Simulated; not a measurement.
# BaRhO3, r2SCAN: a self-consistent calculation at fixed positions

Program: an electronic-structure code (development build), plane waves with its own PAW datasets. The cell is a known structure type with other elements put in, at an estimated volume. It was generated, and needn't be a real material.

## Input

Lengths are in Å, energies in eV and positions fractional. Keys for the starting density, mixing and convergence are left out.

```yaml
crystal:
  lattice:
    - [4.10194, 0.0, 0.0]
    - [0.0, 4.10194, 0.0]
    - [0.0, 0.0, 4.10194]
  atoms:
    - { symbol: Ba, position: [0.5, 0.5, 0.5] }
    - { symbol: Rh, position: [0.0, 0.0, 0.0] }
    - { symbol: O, position: [0.0, 0.5, 0.0] }
    - { symbol: O, position: [0.5, 0.0, 0.0] }
    - { symbol: O, position: [0.0, 0.0, 0.5] }
kpoints:
  mp_grid: { grid: [5, 5, 5], shift: [0.0, 0.0, 0.0] }
magnetization:
  spin_polarized: false
scf:
  occupations: { method: fermi_dirac }
  lower_state_search: "off"
hamiltonian:
  pseudopotentials: { kind: paw }
  xc: r2scan
basis:
  ecutwfc: 500
```

## Result

- Free energy: -14086.3701 eV per cell, -2817.2740 eV per atom (its zero depends on the PAW datasets)
- Energy extrapolated to zero smearing: -14086.2787 eV per cell
- Valence electrons: 45
- k-points at the start of the run: 10
- Spin: not polarised

Electrons near each atom are the smooth valence density's integral over a sphere (radii in Å: Ba 1.40, Rh 1.40, O 0.95). The spheres may overlap, only waves up to 11 Å⁻¹ are summed, and the values aren't ionic charges.

| Atom | Electrons |
|---|---|
| Ba 1 | 7.37 |
| Rh 2 | 16.39 |
| O 3 | 5.65 |
| O 4 | 5.65 |
| O 5 | 5.65 |

Long-wave Fourier components of the smooth valence density, as its integral over the cell times exp(-iG·r), in electrons:

| h k l | d, Å | Re | Im |
|---|---|---|---|
| 0 0 1 | 4.102 | 12.6 | 0.00 |
| 0 1 0 | 4.102 | 12.6 | 0.00 |
| 1 0 0 | 4.102 | 12.6 | 0.00 |
| 0 1 1 | 2.901 | 8.97 | 0.00 |
| 0 1 -1 | 2.901 | 8.97 | 0.00 |
| 1 0 1 | 2.901 | 8.97 | 0.00 |
| 1 0 -1 | 2.901 | 8.97 | 0.00 |
| 1 1 0 | 2.901 | 8.97 | 0.00 |
| 1 -1 0 | 2.901 | 8.97 | 0.00 |
| 1 1 1 | 2.368 | -4.65 | 0.00 |
| 1 1 -1 | 2.368 | -4.65 | 0.00 |
| 1 -1 1 | 2.368 | -4.65 | 0.00 |
| 1 -1 -1 | 2.368 | -4.65 | 0.00 |
| 0 0 2 | 2.051 | 17.3 | 0.00 |

This state isn't known to be the ground state.
